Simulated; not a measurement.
# Tm4InGe4Fe2, PBE: a self-consistent calculation at fixed positions

Program: an electronic-structure code (development build), plane waves with its own PAW datasets. The cell is a known structure type with other elements put in, then strained and with its atoms displaced. It was generated, and needn't be a real material.

## Input

Lengths are in Å, energies in eV and positions fractional. Keys for the starting density, mixing and convergence are left out.

```yaml
crystal:
  lattice:
    - [-0.058996, 4.271743, -0.012852]
    - [7.8495, -2.243648, 0.103858]
    - [2.179907, -0.010929, -6.655488]
  atoms:
    - { symbol: Tm, position: [0.448305, 0.842478, 0.388818] }
    - { symbol: Tm, position: [0.537398, 0.197133, 0.613615] }
    - { symbol: Tm, position: [0.354575, 0.715814, 0.90365] }
    - { symbol: Tm, position: [0.666042, 0.3208, 0.061504] }
    - { symbol: In, position: [0.018096, 0.945202, 0.035451] }
    - { symbol: Ge, position: [0.263471, 0.426229, 0.729838] }
    - { symbol: Ge, position: [0.751632, 0.581616, 0.248933] }
    - { symbol: Ge, position: [0.092207, 0.139999, 0.340049] }
    - { symbol: Ge, position: [0.83494, 0.835422, 0.689286] }
    - { symbol: Fe, position: [0.153844, 0.423648, 0.350748] }
    - { symbol: Fe, position: [0.826046, 0.579685, 0.659174] }
kpoints:
  mp_grid: { grid: [5, 3, 3], shift: [0.0, 0.5, 0.0] }
magnetization:
  spin_polarized: false
scf:
  occupations: { method: fermi_dirac }
  lower_state_search: "off"
hamiltonian:
  pseudopotentials: { kind: paw }
  xc: pbe
basis:
  ecutwfc: 420
```

## Result

- Free energy: -83387.0852 eV per cell, -7580.6441 eV per atom (its zero depends on the PAW datasets)
- Energy extrapolated to zero smearing: -83386.3004 eV per cell
- Valence electrons: 193
- k-points at the start of the run: 23
- Spin: not polarised

Electrons near each atom are the smooth valence density's integral over a sphere (radii in Å: Tm 1.40, In 1.40, Ge 1.40, Fe 1.40). The spheres may overlap, only waves up to 11 Å⁻¹ are summed, and the values aren't ionic charges.

| Atom | Electrons |
|---|---|
| Tm 1 | 20.94 |
| Tm 2 | 20.92 |
| Tm 3 | 21.16 |
| Tm 4 | 20.95 |
| In 5 | 11.53 |
| Ge 6 | 13.14 |
| Ge 7 | 13.11 |
| Ge 8 | 13.18 |
| Ge 9 | 13.48 |
| Fe 10 | 15.75 |
| Fe 11 | 15.95 |

Long-wave Fourier components of the smooth valence density, as its integral over the cell times exp(-iG·r), in electrons:

| h k l | d, Å | Re | Im |
|---|---|---|---|
| 0 1 0 | 7.460 | -18.7 | 5.24 |
| 0 0 1 | 6.682 | -14.1 | 3.25 |
| 0 1 1 | 5.939 | -17.7 | 0.97 |
| 0 1 -1 | 4.369 | 5.32 | 11.2 |
| 1 -1 0 | 4.136 | -5.84 | -6.43 |
| 1 0 0 | 4.075 | -18.2 | 3.08 |
| 0 2 1 | 3.773 | 3.34 | -4.82 |
| 0 2 0 | 3.730 | -22.0 | 15.4 |
| 1 -1 -1 | 3.646 | -10.1 | -8.34 |
| 1 0 1 | 3.622 | -0.05 | -5.57 |
| 0 1 2 | 3.460 | -9.17 | -0.63 |
| 1 -1 1 | 3.401 | 4.91 | -5.03 |
| 1 0 -1 | 3.352 | 5.63 | 13.1 |
| 0 0 2 | 3.341 | -10.3 | 0.39 |

This state isn't known to be the ground state.
